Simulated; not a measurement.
# F3KMn, PBE with spin-orbit coupling: a self-consistent calculation at fixed positions

Program: an electronic-structure code (development build), plane waves with its own PAW datasets. The cell is strained, with displaced atoms. It was generated, and needn't be a real material.

## Input

Lengths are in Å, energies in eV and positions fractional. Keys for the starting density, mixing and convergence are left out.

```yaml
crystal:
  lattice:
    - [4.037671, 0.01423, -0.095605]
    - [0.01423, 4.009183, -0.081539]
    - [-0.095605, -0.081539, 4.073771]
  atoms:
    - { symbol: F, position: [0.479663, 0.009165, 0.98103] }
    - { symbol: F, position: [0.021184, 0.475181, 0.033885] }
    - { symbol: F, position: [0.011371, 0.96946, 0.50855] }
    - { symbol: K, position: [0.480776, 0.507607, 0.484796] }
    - { symbol: Mn, position: [0.991987, 0.996558, 0.026282], spin: 4.5, spin_axis: [0.99971, 0.00352, -0.02367] }
kpoints:
  mp_grid: { grid: [5, 5, 5], shift: [0.0, 0.0, 0.0] }
magnetization:
  noncollinear: true
  spin_orbit: true
scf:
  occupations: { method: fermi_dirac, width: 0.0476 }
hamiltonian:
  pseudopotentials: { kind: paw_fr }
  xc: pbe
basis:
  ecutwfc: 420
```

## Result

- Free energy: -7865.7443 eV per cell, -1573.1489 eV per atom (its zero depends on the PAW datasets)
- Energy extrapolated to zero smearing: -7865.7443 eV per cell
- Valence electrons: 45
- k-points at the start of the run: 125
- Spin: spinor wavefunctions
- Total spin moment of the cell: about (5.0, 0.0, -0.1) μB

Electrons near each atom are the smooth valence density's integral over a sphere (radii in Å: F 0.96, K 1.40, Mn 1.40). The spheres may overlap, only waves up to 11 Å⁻¹ are summed, and the values aren't ionic charges. The spin moments are the program's own, under a smooth weight round each atom that overlaps its neighbours', so an atom can show some of a neighbour's spin and they needn't add up to the total.

| Atom | Electrons | Spin moment (x, y, z), μB |
|---|---|---|
| F 1 | 6.76 | 0.42, 0.00, -0.01 |
| F 2 | 6.77 | 0.46, 0.00, -0.01 |
| F 3 | 6.76 | 0.41, 0.00, -0.01 |
| K 4 | 7.87 | 0.00, 0.00, 0.00 |
| Mn 5 | 14.70 | 4.27, 0.01, -0.10 |

Long-wave Fourier components of the smooth valence density, as its integral over the cell times exp(-iG·r), in electrons:

| h k l | d, Å | Re | Im |
|---|---|---|---|
| 0 0 1 | 4.068 | 11.5 | -2.80 |
| 1 0 0 | 4.034 | 11.8 | -2.22 |
| 0 1 0 | 4.007 | 11.7 | 0.42 |
| 1 0 -1 | 2.934 | 9.45 | 2.81 |
| 0 1 -1 | 2.914 | 9.88 | -3.06 |
| 1 1 0 | 2.851 | 9.44 | 1.23 |
| 1 -1 0 | 2.835 | 9.52 | 0.24 |
| 1 0 1 | 2.800 | 9.07 | -2.57 |
| 0 1 1 | 2.799 | 9.31 | -1.30 |
| 1 1 -1 | 2.405 | -9.36 | 0.50 |
| 1 -1 -1 | 2.331 | -9.01 | 2.44 |
| 1 -1 1 | 2.321 | -7.87 | 0.12 |
| 1 1 1 | 2.270 | -8.50 | -1.71 |
| 0 0 2 | 2.034 | 22.1 | -3.12 |

This state isn't known to be the ground state.
